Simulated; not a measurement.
# Cs2I6Lu2, PBE with spin-orbit coupling: a self-consistent calculation at fixed positions

Program: an electronic-structure code (development build), plane waves with its own PAW datasets. The cell is a known structure type with other elements put in, at an estimated volume. It was generated, and needn't be a real material.

## Input

Lengths are in Å, energies in eV and positions fractional. Keys for the starting density, mixing and convergence are left out.

```yaml
crystal:
  lattice:
    - [4.112537, 7.123122, 0.0]
    - [-4.112537, 7.123122, 0.0]
    - [0.0, 0.0, 6.858278]
  atoms:
    - { symbol: Cs, position: [0.3333, 0.3334, 0.25] }
    - { symbol: Cs, position: [0.6666, 0.6667, 0.75] }
    - { symbol: I, position: [0.169, 0.662, 0.75] }
    - { symbol: I, position: [0.338, 0.831, 0.25] }
    - { symbol: I, position: [0.169, 0.169, 0.75] }
    - { symbol: I, position: [0.831, 0.338, 0.25] }
    - { symbol: I, position: [0.662, 0.169, 0.75] }
    - { symbol: I, position: [0.831, 0.831, 0.25] }
    - { symbol: Lu, position: [0.0, 0.0, 0.0] }
    - { symbol: Lu, position: [0.0, 0.0, 0.5] }
kpoints:
  mp_grid: { grid: [3, 3, 3], shift: [0.0, 0.0, 0.5] }
magnetization:
  noncollinear: true
  spin_orbit: true
scf:
  occupations: { method: gaussian, width: 0.1792 }
hamiltonian:
  pseudopotentials: { kind: paw_fr }
  xc: pbe
basis:
  ecutwfc: 420
```

## Result

- Free energy: -85957.3732 eV per cell, -8595.7373 eV per atom (its zero depends on the PAW datasets)
- Energy extrapolated to zero smearing: -85957.3420 eV per cell
- Valence electrons: 170
- k-points at the start of the run: 8
- Spin: spinor wavefunctions, with every site's spin moment under 0.01 μB

Electrons near each atom are the smooth valence density's integral over a sphere (radii in Å: Cs 1.40, I 1.40, Lu 1.40). The spheres may overlap, only waves up to 11 Å⁻¹ are summed, and the values aren't ionic charges.

| Atom | Electrons |
|---|---|
| Cs 1 | 6.68 |
| Cs 2 | 6.68 |
| I 3 | 15.18 |
| I 4 | 15.18 |
| I 5 | 15.17 |
| I 6 | 15.18 |
| I 7 | 15.18 |
| I 8 | 15.17 |
| Lu 9 | 22.98 |
| Lu 10 | 22.98 |

Long-wave Fourier components of the smooth valence density, as its integral over the cell times exp(-iG·r), in electrons:

| h k l | d, Å | Re | Im |
|---|---|---|---|
| 0 1 0 | 7.123 | 52.6 | 0.00 |
| 1 0 0 | 7.123 | 52.6 | 0.00 |
| 1 1 0 | 7.123 | 52.6 | 0.00 |
| 0 1 1 | 4.941 | 14.8 | 0.00 |
| 0 1 -1 | 4.941 | -14.8 | 0.00 |
| 1 0 1 | 4.941 | 14.8 | 0.00 |
| 1 0 -1 | 4.941 | -14.8 | 0.00 |
| 1 1 1 | 4.941 | -14.8 | 0.00 |
| 1 1 -1 | 4.941 | 14.8 | 0.00 |
| 1 -1 0 | 4.112 | 24.3 | 0.01 |
| 1 2 0 | 4.112 | 24.3 | 0.00 |
| 2 1 0 | 4.112 | 24.3 | 0.00 |
| 0 2 0 | 3.562 | -0.95 | 0.00 |
| 2 0 0 | 3.562 | -0.95 | 0.00 |

This state isn't known to be the ground state.
